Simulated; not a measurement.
# Rb2PtCl6, r2SCAN: a self-consistent calculation at fixed positions

Program: an electronic-structure code (development build), plane waves with its own PAW datasets. The cell is a known structure type with other elements put in, at an estimated volume. It was generated, and needn't be a real material.

## Input

Lengths are in Å, energies in eV and positions fractional. Keys for the starting density, mixing and convergence are left out.

```yaml
crystal:
  lattice:
    - [0.0, 5.07329, 5.07329]
    - [5.07329, 0.0, 5.07329]
    - [5.07329, 5.07329, 0.0]
  atoms:
    - { symbol: Rb, position: [0.25, 0.25, 0.25] }
    - { symbol: Rb, position: [0.75, 0.75, 0.75] }
    - { symbol: Pt, position: [0.0, 0.0, 0.0] }
    - { symbol: Cl, position: [0.76, 0.24, 0.24] }
    - { symbol: Cl, position: [0.24, 0.76, 0.24] }
    - { symbol: Cl, position: [0.24, 0.76, 0.76] }
    - { symbol: Cl, position: [0.76, 0.24, 0.76] }
    - { symbol: Cl, position: [0.24, 0.24, 0.76] }
    - { symbol: Cl, position: [0.76, 0.76, 0.24] }
kpoints:
  mp_grid: { grid: [3, 3, 3], shift: [0.0, 0.0, 0.0] }
magnetization:
  spin_polarized: false
scf:
  occupations: { method: fermi_dirac }
  lower_state_search: "off"
hamiltonian:
  pseudopotentials: { kind: paw }
  xc: r2scan
basis:
  ecutwfc: 500
```

## Result

- Free energy: -25606.9342 eV per cell, -2845.2149 eV per atom (its zero depends on the PAW datasets)
- Energy extrapolated to zero smearing: -25606.9341 eV per cell
- Valence electrons: 78
- k-points at the start of the run: 4
- Spin: not polarised

Electrons near each atom are the smooth valence density's integral over a sphere (radii in Å: Rb 1.40, Pt 1.40, Cl 1.28). The spheres may overlap, only waves up to 11 Å⁻¹ are summed, and the values aren't ionic charges.

| Atom | Electrons |
|---|---|
| Rb 1 | 7.44 |
| Rb 2 | 7.44 |
| Pt 3 | 16.79 |
| Cl 4 | 6.17 |
| Cl 5 | 6.17 |
| Cl 6 | 6.17 |
| Cl 7 | 6.17 |
| Cl 8 | 6.17 |
| Cl 9 | 6.17 |

Long-wave Fourier components of the smooth valence density, as its integral over the cell times exp(-iG·r), in electrons:

| h k l | d, Å | Re | Im |
|---|---|---|---|
| 0 0 1 | 5.858 | 17.6 | 0.00 |
| 0 1 0 | 5.858 | 17.6 | 0.00 |
| 1 0 0 | 5.858 | 17.6 | 0.00 |
| 1 1 1 | 5.858 | 17.6 | 0.00 |
| 0 1 1 | 5.073 | 12.7 | 0.00 |
| 1 0 1 | 5.073 | 12.7 | 0.00 |
| 1 1 0 | 5.073 | 12.7 | 0.00 |
| 1 2 1 | 3.587 | 13.7 | 0.00 |
| 2 1 1 | 3.587 | 13.7 | 0.00 |
| 0 1 -1 | 3.587 | 13.7 | 0.00 |
| 1 0 -1 | 3.587 | 13.7 | 0.00 |
| 1 1 2 | 3.587 | 13.7 | 0.00 |
| 1 -1 0 | 3.587 | 13.7 | 0.00 |
| 0 1 2 | 3.059 | 10.4 | 0.00 |

This state isn't known to be the ground state.
